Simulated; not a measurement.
# Cd2S2Hf2, PBE: a self-consistent calculation at fixed positions

Program: an electronic-structure code (development build), plane waves with its own PAW datasets. The cell is a known structure type with other elements put in, then strained and with its atoms displaced. It was generated, and needn't be a real material.

## Input

Lengths are in Å, energies in eV and positions fractional. Keys for the starting density, mixing and convergence are left out.

```yaml
crystal:
  lattice:
    - [3.575227, -0.079159, 0.053068]
    - [-0.079159, 3.706845, -0.053293]
    - [0.120608, -0.121121, 8.162464]
  atoms:
    - { symbol: Cd, position: [0.931762, 0.939812, 0.985465] }
    - { symbol: Cd, position: [0.529241, 0.483107, 0.969129] }
    - { symbol: S, position: [0.046525, 0.470419, 0.614708] }
    - { symbol: S, position: [0.575129, 0.044511, 0.358299] }
    - { symbol: Hf, position: [0.936726, 0.494704, 0.246698] }
    - { symbol: Hf, position: [0.546077, 0.995459, 0.716215] }
kpoints:
  mp_grid: { grid: [5, 5, 3], shift: [0.5, 0.0, 0.0] }
magnetization:
  spin_polarized: false
scf:
  occupations: { method: fermi_dirac }
  lower_state_search: "off"
hamiltonian:
  pseudopotentials: { kind: paw }
  xc: pbe
basis:
  ecutwfc: 420
```

## Result

- Free energy: -49755.1048 eV per cell, -8292.5175 eV per atom (its zero depends on the PAW datasets)
- Energy extrapolated to zero smearing: -49755.0409 eV per cell
- Valence electrons: 104
- k-points at the start of the run: 38
- Spin: not polarised

Electrons near each atom are the smooth valence density's integral over a sphere (radii in Å: Cd 1.40, S 1.32, Hf 1.40). The spheres may overlap, only waves up to 11 Å⁻¹ are summed, and the values aren't ionic charges.

| Atom | Electrons |
|---|---|
| Cd 1 | 19.56 |
| Cd 2 | 19.57 |
| S 3 | 5.41 |
| S 4 | 5.55 |
| Hf 5 | 24.17 |
| Hf 6 | 24.04 |

Long-wave Fourier components of the smooth valence density, as its integral over the cell times exp(-iG·r), in electrons:

| h k l | d, Å | Re | Im |
|---|---|---|---|
| 0 0 1 | 8.157 | 25.2 | 4.17 |
| 0 0 2 | 4.079 | -9.09 | -0.43 |
| 0 1 0 | 3.703 | -1.09 | 2.26 |
| 1 0 0 | 3.572 | -1.61 | 22.5 |
| 0 1 -1 | 3.408 | -3.00 | -26.3 |
| 0 1 1 | 3.337 | -6.21 | 35.4 |
| 1 0 1 | 3.307 | 5.39 | -24.4 |
| 1 0 -1 | 3.238 | 0.07 | 38.6 |
| 0 1 -2 | 2.781 | 0.53 | 7.87 |
| 1 0 2 | 2.726 | -1.61 | -4.46 |
| 0 0 3 | 2.719 | 34.0 | 14.2 |
| 0 1 2 | 2.704 | 0.69 | -0.81 |
| 1 0 -2 | 2.650 | 0.97 | -2.89 |
| 1 -1 0 | 2.628 | -9.74 | -2.24 |

This state isn't known to be the ground state.
